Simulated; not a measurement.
# Al2S8P2, r2SCAN: a self-consistent calculation at fixed positions

Program: an electronic-structure code (development build), plane waves with its own PAW datasets. The cell is a slab in vacuum. It was generated, and needn't be a real material.

## Input

Lengths are in Å, energies in eV and positions fractional. Keys for the starting density, mixing and convergence are left out.

```yaml
crystal:
  lattice:
    - [5.685709, 0.0, 0.0]
    - [-0.056041, 9.070886, 0.0]
    - [0.0, 0.0, 21.74852115]
  atoms:
    - { symbol: Al, position: [0.965503, 0.513156, 0.46494923] }
    - { symbol: S, position: [0.225741, 0.126247, 0.39083117] }
    - { symbol: S, position: [0.70288, 0.157382, 0.54406216] }
    - { symbol: S, position: [0.714551, 0.890615, 0.39761531] }
    - { symbol: S, position: [0.293871, 0.855504, 0.53971304] }
    - { symbol: Al, position: [0.028586, 0.982404, 0.60916883] }
    - { symbol: S, position: [0.775123, 0.610877, 0.53407093] }
    - { symbol: S, position: [0.196849, 0.636957, 0.40141883] }
    - { symbol: S, position: [0.177892, 0.374288, 0.52878906] }
    - { symbol: S, position: [0.791838, 0.406099, 0.4075333] }
    - { symbol: P, position: [0.478851, 0.019121, 0.60112607] }
    - { symbol: P, position: [0.995195, 0.515243, 0.58075272] }
kpoints:
  mp_grid: { grid: [3, 2, 1], shift: [0.5, 0.0, 0.0] }
magnetization:
  spin_polarized: false
scf:
  occupations: { method: methfessel_paxton, width: 0.0275 }
  lower_state_search: "off"
hamiltonian:
  pseudopotentials: { kind: paw }
  xc: r2scan
efield:
  axis: 3
  dipole_correction: true
  amplitude: -0.222
basis:
  ecutwfc: 500
```

## Result

- Free energy: -9835.1140 eV per cell, -819.5928 eV per atom (its zero depends on the PAW datasets)
- Energy extrapolated to zero smearing: -9835.1140 eV per cell
- Valence electrons: 64
- k-points at the start of the run: 4
- Spin: not polarised

Electrons near each atom are the smooth valence density's integral over a sphere (radii in Å: Al 1.40, S 1.32, P 1.39). The spheres may overlap, only waves up to 11 Å⁻¹ are summed, and the values aren't ionic charges.

| Atom | Electrons |
|---|---|
| Al 1 | 3.58 |
| S 2 | 4.65 |
| S 3 | 5.17 |
| S 4 | 4.65 |
| S 5 | 5.18 |
| Al 6 | 1.66 |
| S 7 | 5.82 |
| S 8 | 4.99 |
| S 9 | 5.51 |
| S 10 | 5.28 |
| P 11 | 4.41 |
| P 12 | 5.27 |

Long-wave Fourier components of the smooth valence density, as the integral over the cell of the density times exp(-iG·r), in electrons:

| h k l | d, Å | Re | Im |
|---|---|---|---|
| 0 0 1 | 21.748 | -55.3 | -2.13 |
| 0 0 2 | 10.874 | 33.4 | 1.73 |
| 0 1 0 | 9.071 | -1.78 | 0.33 |
| 0 1 1 | 8.372 | 3.35 | 1.86 |
| 0 1 -1 | 8.372 | 2.38 | -2.37 |
| 0 0 3 | 7.250 | -8.85 | 2.21 |
| 0 1 2 | 6.966 | -6.01 | -3.18 |
| 0 1 -2 | 6.966 | -4.32 | 3.27 |
| 1 0 0 | 5.686 | 6.10 | 0.17 |
| 0 1 3 | 5.663 | 7.61 | 3.24 |
| 0 1 -3 | 5.663 | 5.69 | -2.75 |
| 1 0 1 | 5.501 | -5.45 | -1.75 |
| 1 0 -1 | 5.501 | -5.35 | 0.86 |
| 0 0 4 | 5.437 | -8.72 | -8.49 |

This state isn't known to be the ground state.
